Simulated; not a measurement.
# Re, PBE0: a self-consistent calculation at fixed positions

Program: an electronic-structure code (development build), plane waves with its own PAW datasets. The system is an isolated atom, molecule or cluster in a periodic box.

## Input

Lengths are in Å, energies in eV and positions fractional. Keys for the starting density, mixing and convergence are left out.

```yaml
crystal:
  lattice:
    - [9.974874, 0.0, 0.0]
    - [0.0, 9.974874, 0.0]
    - [0.0, 0.0, 9.974874]
  atoms:
    - { symbol: Re, position: [0.5, 0.5, 0.5], spin: 5.0 }
kpoints:
  mp_grid: { grid: [1, 1, 1], shift: [0, 0, 0] }
magnetization:
  spin_polarized: true
scf:
  occupations: { method: fermi_dirac }
hamiltonian:
  pseudopotentials: { kind: paw }
  xc: pbe0
basis:
  ecutwfc: 420
```

## Result

- Free energy: -10859.6714 eV per cell, -10859.6714 eV per atom (its zero depends on the PAW datasets)
- Energy extrapolated to zero smearing: -10859.6714 eV per cell
- Valence electrons: 15
- k-points at the start of the run: 1
- Spin: collinear
- Total spin moment of the cell: about 5.0 μB

Electrons near each atom are the smooth valence density's integral over a sphere (radii in Å: Re 1.40). The spheres may overlap, only waves up to 11 Å⁻¹ are summed, and the values aren't ionic charges. The spin moments are the program's own, from other spheres that don't overlap.

| Atom | Electrons | Spin moment, μB |
|---|---|---|
| Re 1 | 12.93 | 5.00 |

Long-wave Fourier components of the smooth valence density, as its integral over the cell times exp(-iG·r), in electrons:

| h k l | d, Å | Re | Im |
|---|---|---|---|
| 0 0 1 | 9.975 | -14.0 | 0.00 |
| 0 1 0 | 9.975 | -14.0 | 0.00 |
| 1 0 0 | 9.975 | -14.0 | 0.00 |
| 0 1 1 | 7.053 | 13.2 | 0.00 |
| 0 1 -1 | 7.053 | 13.2 | 0.00 |
| 1 0 1 | 7.053 | 13.2 | 0.00 |
| 1 0 -1 | 7.053 | 13.2 | 0.00 |
| 1 1 0 | 7.053 | 13.2 | 0.00 |
| 1 -1 0 | 7.053 | 13.2 | 0.00 |
| 1 1 1 | 5.759 | -12.4 | 0.00 |
| 1 1 -1 | 5.759 | -12.4 | 0.00 |
| 1 -1 1 | 5.759 | -12.4 | 0.00 |
| 1 -1 -1 | 5.759 | -12.4 | 0.00 |
| 0 0 2 | 4.987 | 11.7 | 0.00 |

This state isn't known to be the ground state.
